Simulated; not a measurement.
# Y2In3GaSi, PBE with spin-orbit coupling: a self-consistent calculation at fixed positions

Program: an electronic-structure code (development build), plane waves with its own PAW datasets. The cell is a crystal's, with a point defect. It was generated, and needn't be a real material.

## Input

Lengths are in Å, energies in eV and positions fractional. Keys for the starting density, mixing and convergence are left out.

```yaml
crystal:
  lattice:
    - [0.00799, 4.42178, -0.048606]
    - [5.615584, -2.200772, 0.035937]
    - [1.418575, 0.08072, -7.078257]
  atoms:
    - { symbol: "Y", position: [0.550381, 0.217864, 0.657842] }
    - { symbol: "Y", position: [0.359092, 0.757407, 0.35053] }
    - { symbol: In, position: [0.289998, 0.589574, 0.888128] }
    - { symbol: In, position: [0.675219, 0.362873, 0.144482] }
    - { symbol: In, position: [0.972863, 0.017557, 0.995542] }
    - { symbol: Ga, position: [0.080142, 0.21114, 0.335465] }
    - { symbol: Si, position: [0.894549, 0.788218, 0.66424] }
kpoints:
  mp_grid: { grid: [5, 3, 3], shift: [0.5, 0.5, 0.5] }
magnetization:
  noncollinear: true
  spin_orbit: true
scf:
  occupations: { method: cold, width: 0.0776 }
hamiltonian:
  pseudopotentials: { kind: paw_fr }
  xc: pbe
basis:
  ecutwfc: 420
```

## Result

- Free energy: -28919.1184 eV per cell, -4131.3026 eV per atom (its zero depends on the PAW datasets)
- Energy extrapolated to zero smearing: -28919.1182 eV per cell
- Valence electrons: 78
- k-points at the start of the run: 23
- Spin: spinor wavefunctions, with every site's spin moment under 0.01 μB

Electrons near each atom are the smooth valence density's integral over a sphere (radii in Å: Y 1.40, In 1.40, Ga 1.40, Si 1.40). The spheres may overlap, only waves up to 11 Å⁻¹ are summed, and the values aren't ionic charges.

| Atom | Electrons |
|---|---|
| Y 1 | 8.77 |
| Y 2 | 8.76 |
| In 3 | 11.45 |
| In 4 | 11.54 |
| In 5 | 11.46 |
| Ga 6 | 12.06 |
| Si 7 | 3.10 |

Long-wave Fourier components of the smooth valence density, as its integral over the cell times exp(-iG·r), in electrons:

| h k l | d, Å | Re | Im |
|---|---|---|---|
| 0 0 1 | 7.080 | 9.09 | -8.61 |
| 0 1 0 | 5.512 | 0.09 | -11.9 |
| 0 1 1 | 4.828 | -11.5 | 1.29 |
| 1 -1 0 | 4.104 | 2.29 | 7.37 |
| 1 0 0 | 4.102 | 2.47 | -6.19 |
| 0 1 -1 | 3.990 | 4.95 | 3.14 |
| 1 0 1 | 3.702 | 6.11 | -2.62 |
| 1 -1 -1 | 3.634 | 1.89 | 3.47 |
| 0 0 2 | 3.540 | -1.77 | 8.12 |
| 1 -1 1 | 3.474 | 7.48 | -0.90 |
| 1 0 -1 | 3.415 | 3.57 | 9.59 |
| 0 1 2 | 3.283 | -5.00 | 5.37 |
| 1 -2 0 | 2.827 | 19.9 | 7.72 |
| 1 1 0 | 2.825 | 20.7 | -2.52 |

This state isn't known to be the ground state.
